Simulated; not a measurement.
# Cu2Rh4GaFe, PBE: a self-consistent calculation at fixed positions

Program: an electronic-structure code (development build), plane waves with its own PAW datasets. The cell is a known structure type with other elements put in, at an estimated volume. It was generated, and needn't be a real material.

## Input

Lengths are in Å, energies in eV and positions fractional. Keys for the starting density, mixing and convergence are left out.

```yaml
crystal:
  lattice:
    - [4.875106, 0.0, 0.0]
    - [0.0, 4.875106, 0.0]
    - [0.0, 0.0, 4.875106]
  atoms:
    - { symbol: Cu, position: [0.0, 0.5, 0.5003] }
    - { symbol: Cu, position: [0.5, 0.0, 0.4997] }
    - { symbol: Rh, position: [0.2552, 0.2551, 0.2554] }
    - { symbol: Rh, position: [0.2551, 0.7448, 0.7446] }
    - { symbol: Rh, position: [0.7448, 0.7449, 0.2554] }
    - { symbol: Rh, position: [0.7449, 0.2552, 0.7446] }
    - { symbol: Ga, position: [0.0, 0.0, 0.0] }
    - { symbol: Fe, position: [0.5, 0.5, 0.0] }
kpoints:
  mp_grid: { grid: [4, 4, 4], shift: [0.0, 0.0, 0.0] }
magnetization:
  spin_polarized: false
scf:
  occupations: { method: fermi_dirac }
  lower_state_search: "off"
hamiltonian:
  pseudopotentials: { kind: paw }
  xc: pbe
basis:
  ecutwfc: 420
```

## Result

- Free energy: -47111.3555 eV per cell, -5888.9194 eV per atom (its zero depends on the PAW datasets)
- Energy extrapolated to zero smearing: -47111.2042 eV per cell
- Valence electrons: 135
- k-points at the start of the run: 18
- Spin: not polarised

Electrons near each atom are the smooth valence density's integral over a sphere (radii in Å: Cu 1.40, Rh 1.40, Ga 1.40, Fe 1.40). The spheres may overlap, only waves up to 11 Å⁻¹ are summed, and the values aren't ionic charges.

| Atom | Electrons |
|---|---|
| Cu 1 | 20.27 |
| Cu 2 | 20.27 |
| Rh 3 | 17.08 |
| Rh 4 | 17.08 |
| Rh 5 | 17.08 |
| Rh 6 | 17.08 |
| Ga 7 | 13.53 |
| Fe 8 | 17.30 |

Long-wave Fourier components of the smooth valence density, as its integral over the cell times exp(-iG·r), in electrons:

| h k l | d, Å | Re | Im |
|---|---|---|---|
| 0 0 1 | 4.875 | -10.8 | 0.00 |
| 0 1 0 | 4.875 | -4.60 | 0.00 |
| 1 0 0 | 4.875 | -4.60 | 0.00 |
| 0 1 1 | 3.447 | -2.41 | -0.07 |
| 0 1 -1 | 3.447 | -2.41 | 0.07 |
| 1 0 1 | 3.447 | -2.41 | 0.07 |
| 1 0 -1 | 3.447 | -2.41 | -0.07 |
| 1 1 0 | 3.447 | -8.67 | 0.00 |
| 1 -1 0 | 3.447 | -8.67 | 0.00 |
| 1 1 1 | 2.815 | 47.9 | 40.4 |
| 1 1 -1 | 2.815 | 47.9 | -40.4 |
| 1 -1 1 | 2.815 | 47.9 | -40.4 |
| 1 -1 -1 | 2.815 | 47.9 | 40.4 |
| 0 0 2 | 2.438 | 9.12 | 0.00 |

This state isn't known to be the ground state.
